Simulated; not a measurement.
# OsScBa2O6, r2SCAN: a self-consistent calculation at fixed positions

Program: an electronic-structure code (development build), plane waves with its own PAW datasets. The cell is a known structure type with other elements put in, at an estimated volume. It was generated, and needn't be a real material.

## Input

Lengths are in Å, energies in eV and positions fractional. Keys for the starting density, mixing and convergence are left out.

```yaml
crystal:
  lattice:
    - [0.0, 4.07168137, 4.07168137]
    - [4.07168137, 0.0, 4.07168137]
    - [4.07168137, 4.07168137, 0.0]
  atoms:
    - { symbol: Os, position: [0.0, 0.0, 0.0], spin: 3.0 }
    - { symbol: Sc, position: [0.5, 0.5, 0.5] }
    - { symbol: Ba, position: [0.25, 0.25, 0.25] }
    - { symbol: Ba, position: [0.75, 0.75, 0.75] }
    - { symbol: O, position: [0.760334713, 0.239665287, 0.239665287] }
    - { symbol: O, position: [0.239665287, 0.760334713, 0.760334713] }
    - { symbol: O, position: [0.239665287, 0.760334713, 0.239665287] }
    - { symbol: O, position: [0.760334713, 0.239665287, 0.760334713] }
    - { symbol: O, position: [0.239665287, 0.239665287, 0.760334713] }
    - { symbol: O, position: [0.760334713, 0.760334713, 0.239665287] }
kpoints:
  mp_grid: { grid: [4, 4, 4], shift: [0.0, 0.0, 0.0] }
magnetization:
  spin_polarized: true
scf:
  occupations: { method: fermi_dirac }
hamiltonian:
  pseudopotentials: { kind: paw }
  xc: r2scan
basis:
  ecutwfc: 500
```

## Result

- Free energy: -28890.8446 eV per cell, -2889.0845 eV per atom (its zero depends on the PAW datasets)
- Energy extrapolated to zero smearing: -28890.8359 eV per cell
- Valence electrons: 83
- k-points at the start of the run: 8
- Spin: collinear
- Total spin moment of the cell: about 3.0 μB

Electrons near each atom are the smooth valence density's integral over a sphere (radii in Å: Os 1.40, Sc 1.40, Ba 1.40, O 0.95). The spheres may overlap, only waves up to 11 Å⁻¹ are summed, and the values aren't ionic charges. The spin moments are the program's own, from other spheres that don't overlap.

| Atom | Electrons | Spin moment, μB |
|---|---|---|
| Os 1 | 15.58 | 1.31 |
| Sc 2 | 9.95 | 0.02 |
| Ba 3 | 7.40 | 0.01 |
| Ba 4 | 7.40 | 0.01 |
| O 5 | 5.77 | 0.12 |
| O 6 | 5.77 | 0.12 |
| O 7 | 5.77 | 0.12 |
| O 8 | 5.77 | 0.12 |
| O 9 | 5.77 | 0.12 |
| O 10 | 5.77 | 0.12 |

Long-wave Fourier components of the smooth valence density, as its integral over the cell times exp(-iG·r), in electrons:

| h k l | d, Å | Re | Im |
|---|---|---|---|
| 0 0 1 | 4.702 | 5.94 | 0.00 |
| 0 1 0 | 4.702 | 5.94 | 0.00 |
| 1 0 0 | 4.702 | 5.94 | 0.00 |
| 1 1 1 | 4.702 | 5.94 | 0.00 |
| 0 1 1 | 4.072 | 18.8 | 0.00 |
| 1 0 1 | 4.072 | 18.8 | 0.00 |
| 1 1 0 | 4.072 | 18.8 | 0.00 |
| 1 2 1 | 2.879 | 12.1 | 0.00 |
| 2 1 1 | 2.879 | 12.1 | 0.00 |
| 0 1 -1 | 2.879 | 12.1 | 0.00 |
| 1 0 -1 | 2.879 | 12.1 | 0.00 |
| 1 1 2 | 2.879 | 12.1 | 0.00 |
| 1 -1 0 | 2.879 | 12.1 | 0.00 |
| 0 1 2 | 2.455 | 1.37 | 0.00 |

This state isn't known to be the ground state.
